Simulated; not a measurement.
# CeSn3, r2SCAN: a self-consistent calculation at fixed positions

Program: an electronic-structure code (development build), plane waves with its own PAW datasets. The cell is disordered. It was generated, and needn't be a real material.

## Input

Lengths are in Å, energies in eV and positions fractional. Keys for the starting density, mixing and convergence are left out.

```yaml
crystal:
  lattice:
    - [4.671579, 0.178947, -0.486127]
    - [-0.179615, 4.318148, 0.500082]
    - [-0.534174, -1.084635, 5.18984]
  atoms:
    - { symbol: Ce, position: [0.723897, 0.784506, 0.646255] }
    - { symbol: Sn, position: [0.025825, 0.564327, 0.185099] }
    - { symbol: Sn, position: [0.227339, 0.272433, 0.626192] }
    - { symbol: Sn, position: [0.369842, 0.062182, 0.11363] }
kpoints:
  mp_grid: { grid: [4, 4, 4], shift: [0.0, 0.0, 0.0] }
magnetization:
  spin_polarized: false
scf:
  occupations: { method: fermi_dirac }
  lower_state_search: standard
hamiltonian:
  pseudopotentials: { kind: paw }
  xc: r2scan
basis:
  ecutwfc: 500
```

## Result

- Free energy: -24706.1096 eV per cell, -6176.5274 eV per atom (its zero depends on the PAW datasets)
- Energy extrapolated to zero smearing: -24706.0247 eV per cell
- Valence electrons: 54
- k-points at the start of the run: 36
- Spin: not polarised

Electrons near each atom are the smooth valence density's integral over a sphere (radii in Å: Ce 1.40, Sn 1.40). The spheres may overlap, only waves up to 11 Å⁻¹ are summed, and the values aren't ionic charges.

| Atom | Electrons |
|---|---|
| Ce 1 | 9.33 |
| Sn 2 | 12.41 |
| Sn 3 | 12.47 |
| Sn 4 | 12.39 |

Long-wave Fourier components of the smooth valence density, as its integral over the cell times exp(-iG·r), in electrons:

| h k l | d, Å | Re | Im |
|---|---|---|---|
| 0 0 1 | 5.191 | 0.02 | -3.11 |
| 1 0 0 | 4.595 | 3.57 | -12.8 |
| 0 1 0 | 4.332 | 0.13 | -3.21 |
| 1 0 -1 | 3.867 | 2.62 | 1.30 |
| 0 1 -1 | 3.486 | 0.04 | -0.33 |
| 1 -1 0 | 3.207 | 1.47 | -5.90 |
| 0 1 1 | 3.186 | 6.21 | 3.92 |
| 1 0 1 | 3.129 | -4.49 | -5.83 |
| 1 1 0 | 3.100 | -27.9 | 1.29 |
| 1 1 -1 | 2.943 | -1.55 | -2.81 |
| 1 -1 -1 | 2.830 | -3.37 | -25.6 |
| 1 -1 1 | 2.636 | -19.9 | 7.63 |
| 0 0 2 | 2.595 | -4.84 | -22.7 |
| 1 0 -2 | 2.495 | 4.40 | 0.07 |

This state isn't known to be the ground state.
